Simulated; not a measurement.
# Ba2P2Ag2, PBE: a self-consistent calculation at fixed positions

Program: an electronic-structure code (development build), plane waves with its own PAW datasets. The cell is strained, with displaced atoms. It was generated, and needn't be a real material.

## Input

Lengths are in Å, energies in eV and positions fractional. Keys for the starting density, mixing and convergence are left out.

```yaml
crystal:
  lattice:
    - [2.276029, 3.930179, -0.043072]
    - [-2.286778, 3.936386, -0.023453]
    - [-0.038523, -0.075415, 8.831296]
  atoms:
    - { symbol: Ba, position: [0.978087, 0.045154, 0.986231] }
    - { symbol: Ba, position: [0.975138, 0.008396, 0.505498] }
    - { symbol: P, position: [0.309024, 0.327211, 0.243821] }
    - { symbol: P, position: [0.684759, 0.671002, 0.747365] }
    - { symbol: Ag, position: [0.313805, 0.344878, 0.748321] }
    - { symbol: Ag, position: [0.643733, 0.685418, 0.242157] }
kpoints:
  mp_grid: { grid: [5, 5, 2], shift: [0.0, 0.5, 0.5] }
magnetization:
  spin_polarized: false
scf:
  occupations: { method: gaussian, width: 0.2343 }
  lower_state_search: "off"
hamiltonian:
  pseudopotentials: { kind: paw }
  xc: pbe
basis:
  ecutwfc: 420
```

## Result

- Free energy: -28595.9938 eV per cell, -4765.9990 eV per atom (its zero depends on the PAW datasets)
- Energy extrapolated to zero smearing: -28595.9923 eV per cell
- Valence electrons: 68
- k-points at the start of the run: 25
- Spin: not polarised

Electrons near each atom are the smooth valence density's integral over a sphere (radii in Å: Ba 1.40, P 1.39, Ag 1.40). The spheres may overlap, only waves up to 11 Å⁻¹ are summed, and the values aren't ionic charges.

| Atom | Electrons |
|---|---|
| Ba 1 | 7.38 |
| Ba 2 | 7.37 |
| P 3 | 4.40 |
| P 4 | 4.46 |
| Ag 5 | 18.14 |
| Ag 6 | 18.10 |

Long-wave Fourier components of the smooth valence density, as the integral over the cell of the density times exp(-iG·r), in electrons:

| h k l | d, Å | Re | Im |
|---|---|---|---|
| 0 0 1 | 8.830 | 0.78 | 1.02 |
| 0 0 2 | 4.415 | -26.0 | -1.62 |
| 0 1 0 | 3.952 | -6.88 | -0.37 |
| 1 0 0 | 3.942 | -7.04 | -0.53 |
| 1 1 0 | 3.933 | -8.67 | -0.90 |
| 1 0 -1 | 3.621 | -19.7 | -3.23 |
| 1 1 -1 | 3.615 | 20.0 | -1.48 |
| 0 1 -1 | 3.608 | -20.7 | 1.46 |
| 0 1 1 | 3.606 | 19.9 | -2.26 |
| 1 0 1 | 3.578 | 18.9 | 4.14 |
| 1 1 1 | 3.570 | -20.6 | -2.05 |
| 1 0 -2 | 2.964 | 19.9 | 1.43 |
| 1 1 -2 | 2.962 | 22.2 | -0.82 |
| 0 1 -2 | 2.946 | 18.9 | -3.20 |

This state isn't known to be the ground state.
